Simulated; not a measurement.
# S2CrK, r2SCAN: a self-consistent calculation at fixed positions

Program: an electronic-structure code (development build), plane waves with its own PAW datasets. The cell is a known structure type with other elements put in, then strained and with its atoms displaced. It was generated, and needn't be a real material.

## Input

Lengths are in Å, energies in eV and positions fractional. Keys for the starting density, mixing and convergence are left out.

```yaml
crystal:
  lattice:
    - [0.005644, 3.734393, -0.015985]
    - [3.242954, -1.862308, 0.00564]
    - [-1.072266, 1.896656, -7.265711]
  atoms:
    - { symbol: S, position: [0.804423, 0.735428, 0.178858] }
    - { symbol: S, position: [0.227407, 0.246013, 0.758269] }
    - { symbol: Cr, position: [0.510067, 0.923655, 0.982482] }
    - { symbol: K, position: [0.034332, 0.46363, 0.49086] }
kpoints:
  mp_grid: { grid: [6, 6, 3], shift: [0.0, 0.5, 0.0] }
magnetization:
  spin_polarized: true
scf:
  occupations: { method: fermi_dirac, width: 0.0106 }
hamiltonian:
  pseudopotentials: { kind: paw }
  xc: r2scan
basis:
  ecutwfc: 500
```

## Result

- Free energy: -6740.8529 eV per cell, -1685.2132 eV per atom (its zero depends on the PAW datasets)
- Energy extrapolated to zero smearing: -6740.8529 eV per cell
- Valence electrons: 35
- k-points at the start of the run: 54
- Spin: collinear
- Total spin moment of the cell: about 3.0 μB

Electrons near each atom are the smooth valence density's integral over a sphere (radii in Å: S 1.32, Cr 1.40, K 1.40). The spheres may overlap, only waves up to 11 Å⁻¹ are summed, and the values aren't ionic charges. The spin moments are the program's own, from other spheres that don't overlap.

| Atom | Electrons | Spin moment, μB |
|---|---|---|
| S 1 | 5.32 | -0.14 |
| S 2 | 5.31 | -0.13 |
| Cr 3 | 12.81 | 3.00 |
| K 4 | 7.93 | -0.01 |

Long-wave Fourier components of the smooth valence density, as the integral over the cell of the density times exp(-iG·r), in electrons:

| h k l | d, Å | Re | Im |
|---|---|---|---|
| 0 0 1 | 7.258 | 7.43 | 1.50 |
| 0 0 2 | 3.629 | 10.1 | 0.53 |
| 0 1 0 | 3.211 | 3.13 | 3.21 |
| 1 0 0 | 3.202 | -2.98 | -0.69 |
| 1 -1 1 | 3.201 | -3.93 | 2.02 |
| 1 0 1 | 3.113 | -9.00 | 0.94 |
| 0 1 -1 | 3.109 | 8.51 | 5.12 |
| 1 -1 0 | 3.093 | -7.46 | 6.30 |
| 0 1 1 | 2.790 | 16.1 | 7.39 |
| 1 -1 2 | 2.788 | -17.2 | 3.28 |
| 1 0 -1 | 2.775 | -17.0 | 3.96 |
| 1 0 2 | 2.610 | -3.02 | -1.44 |
| 0 1 -2 | 2.600 | 2.13 | 2.33 |
| 1 -1 -1 | 2.588 | -1.02 | 2.36 |

This state isn't known to be the ground state.
